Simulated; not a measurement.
# I2Na2O4H8, PBE: a self-consistent calculation at fixed positions

Program: an electronic-structure code (development build), plane waves with its own PAW datasets. The cell is strained, with displaced atoms. It was generated, and needn't be a real material.

## Input

Lengths are in Å, energies in eV and positions fractional. Keys for the starting density, mixing and convergence are left out.

```yaml
crystal:
  lattice:
    - [6.044924, 0.005611, 0.003867]
    - [-3.003163, 6.536758, -0.008938]
    - [-1.052563, -3.142707, 6.402672]
  atoms:
    - { symbol: I, position: [0.117699, 0.886341, 0.235277] }
    - { symbol: I, position: [0.855242, 0.131325, 0.773109] }
    - { symbol: Na, position: [0.811619, 0.634279, 0.49909] }
    - { symbol: Na, position: [0.17371, 0.338914, 0.505752] }
    - { symbol: O, position: [0.359307, 0.509016, 0.299171] }
    - { symbol: O, position: [0.617033, 0.487359, 0.72247] }
    - { symbol: O, position: [0.221878, 0.714473, 0.71764] }
    - { symbol: O, position: [0.802226, 0.293963, 0.314323] }
    - { symbol: H, position: [0.374407, 0.840147, 0.73311] }
    - { symbol: H, position: [0.617924, 0.147109, 0.26244] }
    - { symbol: H, position: [0.198679, 0.735407, 0.844476] }
    - { symbol: H, position: [0.791333, 0.265466, 0.158915] }
    - { symbol: H, position: [0.280686, 0.38484, 0.151166] }
    - { symbol: H, position: [0.732892, 0.628869, 0.850838] }
    - { symbol: H, position: [0.362965, 0.630291, 0.282092] }
    - { symbol: H, position: [0.648863, 0.377177, 0.726628] }
kpoints:
  mp_grid: { grid: [4, 3, 3], shift: [0.0, 0.5, 0.0] }
magnetization:
  spin_polarized: false
scf:
  occupations: { method: fermi_dirac }
  lower_state_search: "off"
hamiltonian:
  pseudopotentials: { kind: paw }
  xc: pbe
basis:
  ecutwfc: 420
```

## Result

- Free energy: -20402.0399 eV per cell, -1275.1275 eV per atom (its zero depends on the PAW datasets)
- Energy extrapolated to zero smearing: -20402.0399 eV per cell
- Valence electrons: 84
- k-points at the start of the run: 19
- Spin: not polarised

Electrons near each atom are the smooth valence density's integral over a sphere (radii in Å: I 1.40, Na 1.40, O 0.95, H 0.66). The spheres may overlap, only waves up to 11 Å⁻¹ are summed, and the values aren't ionic charges.

| Atom | Electrons |
|---|---|
| I 1 | 15.13 |
| I 2 | 15.13 |
| Na 3 | 8.29 |
| Na 4 | 8.34 |
| O 5 | 6.01 |
| O 6 | 6.06 |
| O 7 | 6.07 |
| O 8 | 5.85 |
| H 9 | 1.11 |
| H 10 | 0.84 |
| H 11 | 1.19 |
| H 12 | 0.85 |
| H 13 | 0.94 |
| H 14 | 1.00 |
| H 15 | 1.20 |
| H 16 | 1.25 |

Long-wave Fourier components of the smooth valence density, as its integral over the cell times exp(-iG·r), in electrons:

| h k l | d, Å | Re | Im |
|---|---|---|---|
| 0 0 1 | 6.400 | -17.5 | 0.69 |
| 0 1 0 | 5.868 | -4.13 | -1.94 |
| 0 1 -1 | 5.779 | 6.49 | 2.49 |
| 1 -1 0 | 5.470 | 0.91 | 0.61 |
| 1 0 0 | 5.180 | 19.1 | 1.16 |
| 1 0 -1 | 4.907 | 14.4 | 3.11 |
| 1 -1 1 | 4.284 | -21.6 | -3.13 |
| 1 -1 -1 | 4.042 | 9.85 | 3.17 |
| 0 1 1 | 3.604 | 19.3 | -0.04 |
| 0 1 -2 | 3.543 | -20.1 | -0.14 |
| 1 1 -1 | 3.537 | 9.95 | 0.98 |
| 1 0 1 | 3.496 | -17.3 | -2.42 |
| 1 -2 1 | 3.426 | -22.9 | -3.59 |
| 1 -2 0 | 3.377 | -33.4 | -1.73 |

This state isn't known to be the ground state.
